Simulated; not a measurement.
# Pt4Zr4P4, r2SCAN: a self-consistent calculation at fixed positions

Program: an electronic-structure code (development build), plane waves with its own PAW datasets. The cell is a known structure type with other elements put in, then strained and with its atoms displaced. It was generated, and needn't be a real material.

## Input

Lengths are in Å, energies in eV and positions fractional. Keys for the starting density, mixing and convergence are left out.

```yaml
crystal:
  lattice:
    - [6.618488, 0.02824, 0.078148]
    - [0.01686, 3.969179, -0.010196]
    - [0.089964, -0.019659, 7.692595]
  atoms:
    - { symbol: Pt, position: [0.134944, 0.236293, 0.060301] }
    - { symbol: Pt, position: [0.365197, 0.747651, 0.565971] }
    - { symbol: Pt, position: [0.636144, 0.242539, 0.428794] }
    - { symbol: Pt, position: [0.866915, 0.748725, 0.937428] }
    - { symbol: Zr, position: [0.018732, 0.256163, 0.685265] }
    - { symbol: Zr, position: [0.470168, 0.746315, 0.18928] }
    - { symbol: Zr, position: [0.534502, 0.247572, 0.810584] }
    - { symbol: Zr, position: [0.97568, 0.747853, 0.322417] }
    - { symbol: P, position: [0.251062, 0.257242, 0.373663] }
    - { symbol: P, position: [0.235425, 0.734588, 0.879633] }
    - { symbol: P, position: [0.749611, 0.249651, 0.12864] }
    - { symbol: P, position: [0.747027, 0.751939, 0.619205] }
kpoints:
  mp_grid: { grid: [3, 5, 3], shift: [0.0, 0.0, 0.0] }
magnetization:
  spin_polarized: false
scf:
  occupations: { method: fermi_dirac }
  lower_state_search: "off"
hamiltonian:
  pseudopotentials: { kind: paw }
  xc: r2scan
total_charge: 2
basis:
  ecutwfc: 500
```

## Result

- Free energy: -70011.8348 eV per cell, -5834.3196 eV per atom (its zero depends on the PAW datasets)
- Energy extrapolated to zero smearing: -70011.7222 eV per cell
- Valence electrons: 138
- k-points at the start of the run: 23
- Spin: not polarised

Electrons near each atom are the smooth valence density's integral over a sphere (radii in Å: Pt 1.40, Zr 1.40, P 1.39). The spheres may overlap, only waves up to 11 Å⁻¹ are summed, and the values aren't ionic charges.

| Atom | Electrons |
|---|---|
| Pt 1 | 17.09 |
| Pt 2 | 17.05 |
| Pt 3 | 17.12 |
| Pt 4 | 17.09 |
| Zr 5 | 9.85 |
| Zr 6 | 9.85 |
| Zr 7 | 9.80 |
| Zr 8 | 9.85 |
| P 9 | 4.75 |
| P 10 | 4.80 |
| P 11 | 4.79 |
| P 12 | 4.78 |

Long-wave Fourier components of the smooth valence density, as its integral over the cell times exp(-iG·r), in electrons:

| h k l | d, Å | Re | Im |
|---|---|---|---|
| 0 0 1 | 7.691 | -0.44 | -0.35 |
| 1 0 0 | 6.617 | 0.71 | 0.62 |
| 1 0 1 | 5.075 | 22.4 | 0.50 |
| 1 0 -1 | 4.959 | 22.5 | -1.29 |
| 0 1 0 | 3.969 | 0.64 | 0.07 |
| 0 0 2 | 3.845 | 15.4 | 1.30 |
| 0 1 -1 | 3.535 | 1.40 | 0.23 |
| 0 1 1 | 3.519 | -0.28 | -1.27 |
| 1 1 0 | 3.417 | 1.10 | 0.29 |
| 1 -1 0 | 3.391 | -0.98 | -0.02 |
| 1 0 2 | 3.359 | -18.6 | -0.28 |
| 2 0 0 | 3.308 | 10.2 | -0.29 |
| 1 0 -2 | 3.291 | 22.4 | -1.52 |
| 1 1 1 | 3.131 | -22.9 | -1.51 |

This state isn't known to be the ground state.
